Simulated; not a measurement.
# H4Cl4O6Mo2, PBE: a self-consistent calculation at fixed positions

Program: an electronic-structure code (development build), plane waves with its own PAW datasets. The cell is strained, with displaced atoms. It was generated, and needn't be a real material.

## Input

Lengths are in Å, energies in eV and positions fractional. Keys for the starting density, mixing and convergence are left out.

```yaml
crystal:
  lattice:
    - [9.172946, -0.134139, -0.029657]
    - [-0.056533, 3.936336, 0.005735]
    - [-0.022212, 0.010193, 7.07083]
  atoms:
    - { symbol: H, position: [0.114705, 0.2058, 0.036856] }
    - { symbol: H, position: [0.385449, 0.790042, 0.550411] }
    - { symbol: H, position: [0.877198, 0.20712, 0.062078] }
    - { symbol: H, position: [0.625476, 0.774606, 0.546898] }
    - { symbol: Cl, position: [0.236746, 0.22887, 0.210617] }
    - { symbol: Cl, position: [0.248451, 0.757016, 0.696253] }
    - { symbol: Cl, position: [0.746766, 0.252566, 0.197565] }
    - { symbol: Cl, position: [0.737751, 0.787044, 0.69619] }
    - { symbol: O, position: [0.997594, 0.747196, 0.218865] }
    - { symbol: O, position: [0.489575, 0.256511, 0.701983] }
    - { symbol: O, position: [0.015751, 0.251019, 0.49956] }
    - { symbol: O, position: [0.50345, 0.732581, 0.997031] }
    - { symbol: O, position: [0.009547, 0.259868, 0.928624] }
    - { symbol: O, position: [0.485857, 0.745711, 0.434213] }
    - { symbol: Mo, position: [0.012514, 0.327552, 0.257559], spin: 2.0 }
    - { symbol: Mo, position: [0.496397, 0.700856, 0.758167], spin: 2.0 }
kpoints:
  mp_grid: { grid: [2, 5, 3], shift: [0.0, 0.5, 0.5] }
magnetization:
  spin_polarized: true
scf:
  occupations: { method: fermi_dirac }
hamiltonian:
  pseudopotentials: { kind: paw }
  xc: pbe
basis:
  ecutwfc: 420
```

## Result

- Free energy: -17694.5335 eV per cell, -1105.9083 eV per atom (its zero depends on the PAW datasets)
- Energy extrapolated to zero smearing: -17694.5198 eV per cell
- Valence electrons: 96
- k-points at the start of the run: 16
- Spin: collinear, with every site's spin moment under 0.01 μB

Electrons near each atom are the smooth valence density's integral over a sphere (radii in Å: H 0.66, Cl 1.28, O 0.95, Mo 1.40). The spheres may overlap, only waves up to 11 Å⁻¹ are summed, and the values aren't ionic charges.

| Atom | Electrons |
|---|---|
| H 1 | 0.73 |
| H 2 | 0.75 |
| H 3 | 0.63 |
| H 4 | 0.68 |
| Cl 5 | 6.40 |
| Cl 6 | 6.27 |
| Cl 7 | 6.23 |
| Cl 8 | 6.35 |
| O 9 | 5.79 |
| O 10 | 5.68 |
| O 11 | 5.62 |
| O 12 | 5.66 |
| O 13 | 5.51 |
| O 14 | 5.54 |
| Mo 15 | 14.11 |
| Mo 16 | 13.86 |

Long-wave Fourier components of the smooth valence density, as its integral over the cell times exp(-iG·r), in electrons:

| h k l | d, Å | Re | Im |
|---|---|---|---|
| 1 0 0 | 9.170 | -0.06 | -2.85 |
| 0 0 1 | 7.071 | -1.25 | -0.05 |
| 1 0 -1 | 5.617 | 3.43 | 31.3 |
| 1 0 1 | 5.582 | 3.09 | -28.4 |
| 2 0 0 | 4.585 | 31.9 | -3.23 |
| 0 1 0 | 3.935 | -6.22 | 0.53 |
| 2 0 -1 | 3.858 | 1.81 | -1.02 |
| 2 0 1 | 3.836 | -1.79 | -0.40 |
| 1 -1 0 | 3.655 | 0.10 | 29.1 |
| 1 1 0 | 3.579 | -2.04 | -27.6 |
| 0 0 2 | 3.535 | -21.3 | -6.48 |
| 0 1 1 | 3.442 | -19.3 | -1.53 |
| 0 1 -1 | 3.434 | 17.7 | -5.06 |
| 1 0 -2 | 3.306 | -1.90 | -0.40 |

This state isn't known to be the ground state.
